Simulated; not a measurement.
# NiGd2N4BrBi2, PBE: a self-consistent calculation at fixed positions

Program: an electronic-structure code (development build), plane waves with its own PAW datasets. The cell is a stack of two films. It was generated, and needn't be a real material.

## Input

Lengths are in Å, energies in eV and positions fractional. Keys for the starting density, mixing and convergence are left out.

```yaml
crystal:
  lattice:
    - [3.717198, -0.095485, 0.023531]
    - [0.095485, -3.645343, 0.101489]
    - [0.091849, -0.39615, 14.008473]
  atoms:
    - { symbol: Ni, position: [0.052867, 0.547781, 0.04732], spin: 2.0 }
    - { symbol: Gd, position: [0.503212, 0.116833, 0.157848], spin: 7.0 }
    - { symbol: "N", position: [0.364086, 0.19815, 0.402016] }
    - { symbol: "N", position: [0.862077, 0.687965, 0.40174] }
    - { symbol: "N", position: [0.298519, 0.213623, 0.638569] }
    - { symbol: "N", position: [0.823226, 0.654625, 0.636031] }
    - { symbol: Br, position: [0.312175, 0.689406, 0.888873] }
    - { symbol: Gd, position: [0.34412, 0.675297, 0.528265], spin: 7.0 }
    - { symbol: Bi, position: [0.847737, 0.159798, 0.33316] }
    - { symbol: Bi, position: [0.814003, 0.136326, 0.715406] }
kpoints:
  mp_grid: { grid: [5, 5, 2], shift: [0.0, 0.0, 0.5] }
magnetization:
  spin_polarized: true
scf:
  occupations: { method: fermi_dirac, width: 0.0136 }
hamiltonian:
  pseudopotentials: { kind: paw }
  xc: pbe
basis:
  ecutwfc: 420
```

## Result

- Free energy: -53610.7186 eV per cell, -5361.0719 eV per atom (its zero depends on the PAW datasets)
- Energy extrapolated to zero smearing: -53610.7161 eV per cell
- Valence electrons: 111
- k-points at the start of the run: 25
- Spin: collinear
- Total spin moment of the cell: about 12.4 μB

Electrons near each atom are the smooth valence density's integral over a sphere (radii in Å: Ni 1.38, Gd 1.40, N 1.02, Br 1.40, Bi 1.40). The spheres may overlap, only waves up to 11 Å⁻¹ are summed, and the values aren't ionic charges. The spin moments are the program's own, from other spheres that don't overlap.

| Atom | Electrons | Spin moment, μB |
|---|---|---|
| Ni 1 | 17.31 | -0.22 |
| Gd 2 | 15.78 | 6.91 |
| N 3 | 4.85 | -0.28 |
| N 4 | 4.93 | -0.27 |
| N 5 | 4.85 | -0.28 |
| N 6 | 4.86 | -0.28 |
| Br 7 | 6.05 | -0.04 |
| Gd 8 | 15.88 | 6.67 |
| Bi 9 | 13.53 | -0.01 |
| Bi 10 | 13.10 | -0.02 |

Long-wave Fourier components of the smooth valence density, as its integral over the cell times exp(-iG·r), in electrons:

| h k l | d, Å | Re | Im |
|---|---|---|---|
| 0 0 1 | 13.991 | -10.3 | -8.95 |
| 0 0 2 | 6.996 | 7.03 | -18.3 |
| 0 0 3 | 4.664 | 9.33 | -15.9 |
| 1 0 0 | 3.713 | 3.41 | -2.04 |
| 0 1 0 | 3.637 | -2.54 | -5.02 |
| 1 0 1 | 3.599 | 9.84 | 0.15 |
| 1 0 -1 | 3.579 | 7.20 | -5.74 |
| 0 1 1 | 3.569 | -16.0 | -6.65 |
| 0 0 4 | 3.498 | -9.30 | -5.14 |
| 0 1 -1 | 3.474 | 1.92 | 1.77 |
| 0 1 2 | 3.303 | -28.0 | 29.7 |
| 1 0 2 | 3.295 | -1.96 | -18.2 |
| 1 0 -2 | 3.265 | 9.31 | -29.7 |
| 0 1 -2 | 3.156 | -25.4 | 22.1 |

This state isn't known to be the ground state.
